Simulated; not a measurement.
# Mo2Br6, r2SCAN: a self-consistent calculation at fixed positions

Program: an electronic-structure code (development build), plane waves with its own PAW datasets. The cell is a known structure type with other elements put in, at an estimated volume. It was generated, and needn't be a real material.

## Input

Lengths are in Å, energies in eV and positions fractional. Keys for the starting density, mixing and convergence are left out.

```yaml
crystal:
  lattice:
    - [3.825552, 6.626047, 0.0]
    - [-3.825552, 6.626047, 0.0]
    - [0.0, 0.0, 4.234828]
  atoms:
    - { symbol: Mo, position: [0.3333, 0.3334, 0.25] }
    - { symbol: Mo, position: [0.6666, 0.6667, 0.75] }
    - { symbol: Br, position: [0.375, 0.917, 0.25] }
    - { symbol: Br, position: [0.083, 0.292, 0.75] }
    - { symbol: Br, position: [0.708, 0.375, 0.25] }
    - { symbol: Br, position: [0.625, 0.083, 0.75] }
    - { symbol: Br, position: [0.917, 0.708, 0.25] }
    - { symbol: Br, position: [0.292, 0.625, 0.75] }
kpoints:
  mp_grid: { grid: [3, 3, 4], shift: [0.0, 0.0, 0.0] }
magnetization:
  spin_polarized: false
scf:
  occupations: { method: gaussian, width: 0.0183 }
  lower_state_search: "off"
hamiltonian:
  pseudopotentials: { kind: paw }
  xc: r2scan
basis:
  ecutwfc: 500
```

## Result

- Free energy: -26690.4616 eV per cell, -3336.3077 eV per atom (its zero depends on the PAW datasets)
- Energy extrapolated to zero smearing: -26690.4610 eV per cell
- Valence electrons: 70
- k-points at the start of the run: 15
- Spin: not polarised

Electrons near each atom are the smooth valence density's integral over a sphere (radii in Å: Mo 1.40, Br 1.40). The spheres may overlap, only waves up to 11 Å⁻¹ are summed, and the values aren't ionic charges.

| Atom | Electrons |
|---|---|
| Mo 1 | 11.97 |
| Mo 2 | 11.97 |
| Br 3 | 6.01 |
| Br 4 | 6.01 |
| Br 5 | 6.01 |
| Br 6 | 6.01 |
| Br 7 | 6.01 |
| Br 8 | 6.01 |

Long-wave Fourier components of the smooth valence density, as its integral over the cell times exp(-iG·r), in electrons:

| h k l | d, Å | Re | Im |
|---|---|---|---|
| 0 1 0 | 6.626 | -13.2 | 0.00 |
| 1 0 0 | 6.626 | -13.2 | 0.00 |
| 1 1 0 | 6.626 | -13.1 | 0.00 |
| 1 -1 0 | 3.826 | 8.95 | 0.01 |
| 1 2 0 | 3.826 | 8.95 | -0.01 |
| 2 1 0 | 3.826 | 8.95 | 0.01 |
| 0 1 1 | 3.568 | -9.64 | 0.00 |
| 0 1 -1 | 3.568 | 9.64 | 0.00 |
| 1 0 1 | 3.568 | -9.64 | 0.00 |
| 1 0 -1 | 3.568 | 9.64 | 0.00 |
| 1 1 1 | 3.568 | 9.64 | 0.00 |
| 1 1 -1 | 3.568 | -9.64 | 0.00 |
| 0 2 0 | 3.313 | -10.6 | 0.01 |
| 2 0 0 | 3.313 | -10.6 | -0.01 |

This state isn't known to be the ground state.
